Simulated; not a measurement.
# O6H6Y2, a composed functional: a self-consistent calculation at fixed positions

Program: an electronic-structure code (development build), plane waves with its own PAW datasets. The cell is disordered. It was generated, and needn't be a real material.

## Input

Lengths are in Å, energies in eV and positions fractional. Keys for the starting density, mixing and convergence are left out.

```yaml
crystal:
  lattice:
    - [4.588887, 0.346295, 0.257165]
    - [-0.287872, 6.0045, 0.260964]
    - [1.195793, 0.600407, 4.605853]
  atoms:
    - { symbol: O, position: [0.837054, 0.743581, 0.820479] }
    - { symbol: O, position: [0.079186, 0.422398, 0.542217] }
    - { symbol: O, position: [0.161558, 0.534343, 0.961924] }
    - { symbol: O, position: [0.954472, 0.641022, 0.287813] }
    - { symbol: O, position: [0.449861, 0.260026, 0.489546] }
    - { symbol: O, position: [0.742042, 0.45972, 0.830238] }
    - { symbol: H, position: [0.793626, 0.201025, 0.577215] }
    - { symbol: H, position: [0.326313, 0.407029, 0.249585] }
    - { symbol: H, position: [0.686519, 0.574601, 0.098551] }
    - { symbol: H, position: [0.513231, 0.296083, 0.799953] }
    - { symbol: H, position: [0.679007, 0.471195, 0.538784] }
    - { symbol: H, position: [0.811296, 0.349217, 0.348739] }
    - { symbol: "Y", position: [0.3962, 0.794168, 0.45244] }
    - { symbol: "Y", position: [0.029563, 0.108291, 0.997921] }
kpoints:
  mp_grid: { grid: [4, 3, 4], shift: [0.0, 0.5, 0.5] }
magnetization:
  spin_polarized: false
scf:
  occupations: { method: fermi_dirac }
  lower_state_search: "off"
hamiltonian:
  pseudopotentials: { kind: paw }
  xc: { exchange: slater, correlation: pbe }
basis:
  ecutwfc: 420
```

## Result

- Free energy: -10761.3346 eV per cell, -768.6668 eV per atom (its zero depends on the PAW datasets)
- Energy extrapolated to zero smearing: -10761.2407 eV per cell
- Valence electrons: 64
- k-points at the start of the run: 24
- Spin: not polarised

Electrons near each atom are the smooth valence density's integral over a sphere (radii in Å: O 0.95, H 0.66, Y 1.40). The spheres may overlap, only waves up to 11 Å⁻¹ are summed, and the values aren't ionic charges.

| Atom | Electrons |
|---|---|
| O 1 | 5.40 |
| O 2 | 5.45 |
| O 3 | 5.36 |
| O 4 | 5.42 |
| O 5 | 5.43 |
| O 6 | 5.48 |
| H 7 | 0.50 |
| H 8 | 0.47 |
| H 9 | 0.50 |
| H 10 | 0.51 |
| H 11 | 0.53 |
| H 12 | 0.54 |
| Y 13 | 8.72 |
| Y 14 | 8.76 |

Long-wave Fourier components of the smooth valence density, as its integral over the cell times exp(-iG·r), in electrons:

| h k l | d, Å | Re | Im |
|---|---|---|---|
| 0 1 0 | 5.944 | -13.4 | 1.87 |
| 0 0 1 | 4.504 | -2.23 | 3.97 |
| 1 0 0 | 4.379 | 9.96 | -1.03 |
| 0 1 1 | 3.888 | 4.20 | -3.44 |
| 1 0 1 | 3.781 | 7.11 | 5.91 |
| 1 -1 0 | 3.559 | -2.24 | -3.07 |
| 1 1 0 | 3.493 | -6.41 | -0.96 |
| 1 1 1 | 3.365 | 5.91 | -1.28 |
| 0 1 -1 | 3.352 | -0.90 | 2.96 |
| 1 -1 1 | 3.040 | 10.2 | 4.53 |
| 0 2 0 | 2.972 | -3.02 | -1.74 |
| 1 0 -1 | 2.743 | 15.3 | 3.49 |
| 0 2 1 | 2.676 | 5.79 | -8.12 |
| 1 -1 -1 | 2.597 | 6.34 | -2.38 |

This state isn't known to be the ground state.
